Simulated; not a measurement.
# TaAl3, PBE: a self-consistent calculation at fixed positions

Program: an electronic-structure code (development build), plane waves with its own PAW datasets. The cell is a known structure type with other elements put in, at an estimated volume. It was generated, and needn't be a real material.

## Input

Lengths are in Å, energies in eV and positions fractional. Keys for the starting density, mixing and convergence are left out.

```yaml
crystal:
  lattice:
    - [4.095292, 0.0, 0.0]
    - [0.0, 4.095292, 0.0]
    - [0.0, 0.0, 4.095292]
  atoms:
    - { symbol: Ta, position: [0.0, 0.0, 0.0] }
    - { symbol: Al, position: [0.0, 0.5, 0.5] }
    - { symbol: Al, position: [0.5, 0.0, 0.5] }
    - { symbol: Al, position: [0.5, 0.5, 0.0] }
kpoints:
  mp_grid: { grid: [5, 5, 5], shift: [0.0, 0.0, 0.0] }
magnetization:
  spin_polarized: false
scf:
  occupations: { method: fermi_dirac }
  lower_state_search: "off"
hamiltonian:
  pseudopotentials: { kind: paw }
  xc: pbe
basis:
  ecutwfc: 420
```

## Result

- Free energy: -11545.2928 eV per cell, -2886.3232 eV per atom (its zero depends on the PAW datasets)
- Energy extrapolated to zero smearing: -11545.2484 eV per cell
- Valence electrons: 22
- k-points at the start of the run: 10
- Spin: not polarised

Electrons near each atom are the smooth valence density's integral over a sphere (radii in Å: Ta 1.40, Al 1.40). The spheres may overlap, only waves up to 11 Å⁻¹ are summed, and the values aren't ionic charges.

| Atom | Electrons |
|---|---|
| Ta 1 | 11.15 |
| Al 2 | 2.19 |
| Al 3 | 2.19 |
| Al 4 | 2.19 |

Long-wave Fourier components of the smooth valence density, as the integral over the cell of the density times exp(-iG·r), in electrons:

| h k l | d, Å | Re | Im |
|---|---|---|---|
| 0 0 1 | 4.095 | 7.56 | 0.00 |
| 0 1 0 | 4.095 | 7.56 | 0.00 |
| 1 0 0 | 4.095 | 7.56 | 0.00 |
| 0 1 1 | 2.896 | 5.80 | 0.00 |
| 0 1 -1 | 2.896 | 5.80 | 0.00 |
| 1 0 1 | 2.896 | 5.80 | 0.00 |
| 1 0 -1 | 2.896 | 5.80 | 0.00 |
| 1 1 0 | 2.896 | 5.80 | 0.00 |
| 1 -1 0 | 2.896 | 5.80 | 0.00 |
| 1 1 1 | 2.364 | 4.74 | 0.00 |
| 1 1 -1 | 2.364 | 4.74 | 0.00 |
| 1 -1 1 | 2.364 | 4.74 | 0.00 |
| 1 -1 -1 | 2.364 | 4.74 | 0.00 |
| 0 0 2 | 2.048 | 3.15 | 0.00 |

This state isn't known to be the ground state.
